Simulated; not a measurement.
# IrCd2Na3O6, PBE: a self-consistent calculation at fixed positions

Program: an electronic-structure code (development build), plane waves with its own PAW datasets. The cell matches entry 2002775 of the Crystallography Open Database, at 1.009 times its volume per atom.

## Input

Lengths are in Å, energies in eV and positions fractional. Keys for the starting density, mixing and convergence are left out.

```yaml
crystal:
  lattice:
    - [2.839921, 4.906047, 0.0]
    - [2.839921, -4.906047, 0.0]
    - [1.946863, 0.0, -5.363514]
  atoms:
    - { symbol: Ir, position: [0.0, 0.0, 0.0] }
    - { symbol: Cd, position: [0.66744, 0.33256, 0.0] }
    - { symbol: Cd, position: [0.33256, 0.66744, 0.0] }
    - { symbol: Na, position: [0.5, 0.5, 0.5] }
    - { symbol: Na, position: [0.8322, 0.1678, 0.5] }
    - { symbol: Na, position: [0.1678, 0.8322, 0.5] }
    - { symbol: O, position: [0.6362, 0.9292, 0.2153] }
    - { symbol: O, position: [0.0708, 0.3638, 0.7847] }
    - { symbol: O, position: [0.3638, 0.0708, 0.7847] }
    - { symbol: O, position: [0.9292, 0.6362, 0.2153] }
    - { symbol: O, position: [0.7788, 0.7788, 0.7946] }
    - { symbol: O, position: [0.2212, 0.2212, 0.2054] }
kpoints:
  mp_grid: { grid: [4, 4, 4], shift: [0.5, 0.5, 0.0] }
magnetization:
  spin_polarized: false
scf:
  occupations: { method: fermi_dirac }
  lower_state_search: "off"
hamiltonian:
  pseudopotentials: { kind: paw }
  xc: pbe
basis:
  ecutwfc: 420
```

## Result

- Free energy: -36307.4945 eV per cell, -3025.6245 eV per atom (its zero depends on the PAW datasets)
- Energy extrapolated to zero smearing: -36307.3736 eV per cell
- Valence electrons: 120
- k-points at the start of the run: 22
- Spin: not polarised

Electrons near each atom are the smooth valence density's integral over a sphere (radii in Å: Ir 1.40, Cd 1.40, Na 1.40, O 0.95). The spheres may overlap, only waves up to 11 Å⁻¹ are summed, and the values aren't ionic charges.

| Atom | Electrons |
|---|---|
| Ir 1 | 16.42 |
| Cd 2 | 18.80 |
| Cd 3 | 18.80 |
| Na 4 | 8.45 |
| Na 5 | 8.43 |
| Na 6 | 8.43 |
| O 7 | 5.64 |
| O 8 | 5.64 |
| O 9 | 5.64 |
| O 10 | 5.64 |
| O 11 | 5.65 |
| O 12 | 5.65 |

Long-wave Fourier components of the smooth valence density, as its integral over the cell times exp(-iG·r), in electrons:

| h k l | d, Å | Re | Im |
|---|---|---|---|
| 0 0 1 | 5.364 | 32.6 | 0.00 |
| 1 -1 0 | 4.906 | 1.23 | 0.00 |
| 0 1 0 | 4.690 | 1.23 | 0.00 |
| 1 0 0 | 4.690 | 1.23 | 0.00 |
| 1 -1 1 | 3.620 | -2.21 | 0.00 |
| 1 -1 -1 | 3.620 | -2.21 | 0.00 |
| 0 1 -1 | 3.100 | -4.65 | 0.00 |
| 1 0 -1 | 3.100 | -4.65 | 0.00 |
| 1 1 1 | 2.801 | 13.5 | 0.00 |
| 1 -2 0 | 2.789 | 13.6 | 0.00 |
| 2 -1 0 | 2.789 | 13.6 | 0.00 |
| 0 1 2 | 2.703 | -7.14 | 0.00 |
| 1 0 2 | 2.703 | -7.14 | 0.00 |
| 0 0 2 | 2.682 | 30.5 | 0.00 |

This state isn't known to be the ground state.
